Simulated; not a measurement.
# Ba2Sn2Ag4S7, LDA: a self-consistent calculation at fixed positions

Program: an electronic-structure code (development build), plane waves with its own PAW datasets. The cell is a crystal's, with a point defect. It was generated, and needn't be a real material.

## Input

Lengths are in Å, energies in eV and positions fractional. Keys for the starting density, mixing and convergence are left out.

```yaml
crystal:
  lattice:
    - [-0.00123, 7.964881, 6.730085]
    - [3.491516, -3.979494, 3.360913]
    - [3.486149, 3.976597, -3.358762]
  atoms:
    - { symbol: Ba, position: [0.996749, 0.008941, 0.973696] }
    - { symbol: Ba, position: [0.486753, 0.502053, 0.525487] }
    - { symbol: Sn, position: [0.250776, 0.72433, 0.222451] }
    - { symbol: Sn, position: [0.736777, 0.246154, 0.748442] }
    - { symbol: Ag, position: [0.107161, 0.404644, 0.591014] }
    - { symbol: Ag, position: [0.605413, 0.910147, 0.11523] }
    - { symbol: Ag, position: [0.414967, 0.074555, 0.917494] }
    - { symbol: Ag, position: [0.894433, 0.633346, 0.42217] }
    - { symbol: S, position: [0.273273, 0.159848, 0.313683] }
    - { symbol: S, position: [0.429743, 0.592197, 0.059227] }
    - { symbol: S, position: [0.941386, 0.050189, 0.510843] }
    - { symbol: S, position: [0.245199, 0.771417, 0.632596] }
    - { symbol: S, position: [0.733403, 0.24783, 0.124] }
    - { symbol: S, position: [0.041029, 0.574421, 0.081248] }
    - { symbol: S, position: [0.560689, 0.035769, 0.57683] }
kpoints:
  mp_grid: { grid: [2, 3, 3], shift: [0.0, 0.5, 0.5] }
magnetization:
  spin_polarized: false
scf:
  occupations: { method: gaussian, width: 0.0359 }
  lower_state_search: "off"
hamiltonian:
  pseudopotentials: { kind: paw }
  xc: lda
basis:
  ecutwfc: 420
```

## Result

- Free energy: -59245.9484 eV per cell, -3949.7299 eV per atom (its zero depends on the PAW datasets)
- Energy extrapolated to zero smearing: -59245.9484 eV per cell
- Valence electrons: 166
- k-points at the start of the run: 10
- Spin: not polarised

Electrons near each atom are the smooth valence density's integral over a sphere (radii in Å: Ba 1.40, Sn 1.40, Ag 1.40, S 1.32). The spheres may overlap, only waves up to 11 Å⁻¹ are summed, and the values aren't ionic charges.

| Atom | Electrons |
|---|---|
| Ba 1 | 7.34 |
| Ba 2 | 7.37 |
| Sn 3 | 12.59 |
| Sn 4 | 12.47 |
| Ag 5 | 18.07 |
| Ag 6 | 18.12 |
| Ag 7 | 18.06 |
| Ag 8 | 18.05 |
| S 9 | 5.32 |
| S 10 | 5.57 |
| S 11 | 5.32 |
| S 12 | 5.35 |
| S 13 | 5.42 |
| S 14 | 5.36 |
| S 15 | 5.49 |

Long-wave Fourier components of the smooth valence density, as its integral over the cell times exp(-iG·r), in electrons:

| h k l | d, Å | Re | Im |
|---|---|---|---|
| 1 0 0 | 10.281 | -3.41 | -4.09 |
| 0 1 0 | 5.774 | 6.77 | 1.94 |
| 0 0 1 | 5.769 | -2.12 | -4.82 |
| 1 -1 0 | 5.249 | -38.3 | 5.61 |
| 1 0 1 | 5.245 | -32.7 | 1.06 |
| 2 0 0 | 5.141 | 10.3 | -0.64 |
| 0 1 -1 | 5.134 | 5.19 | -1.43 |
| 1 -1 1 | 4.934 | -9.93 | -3.22 |
| 1 1 0 | 4.844 | -22.9 | 10.8 |
| 1 0 -1 | 4.841 | -30.6 | 0.37 |
| 1 1 -1 | 4.314 | 2.86 | -8.35 |
| 2 -1 0 | 4.032 | 10.9 | -3.06 |
| 2 0 1 | 4.030 | 4.73 | 4.31 |
| 2 -1 1 | 3.980 | -29.6 | 3.14 |

This state isn't known to be the ground state.
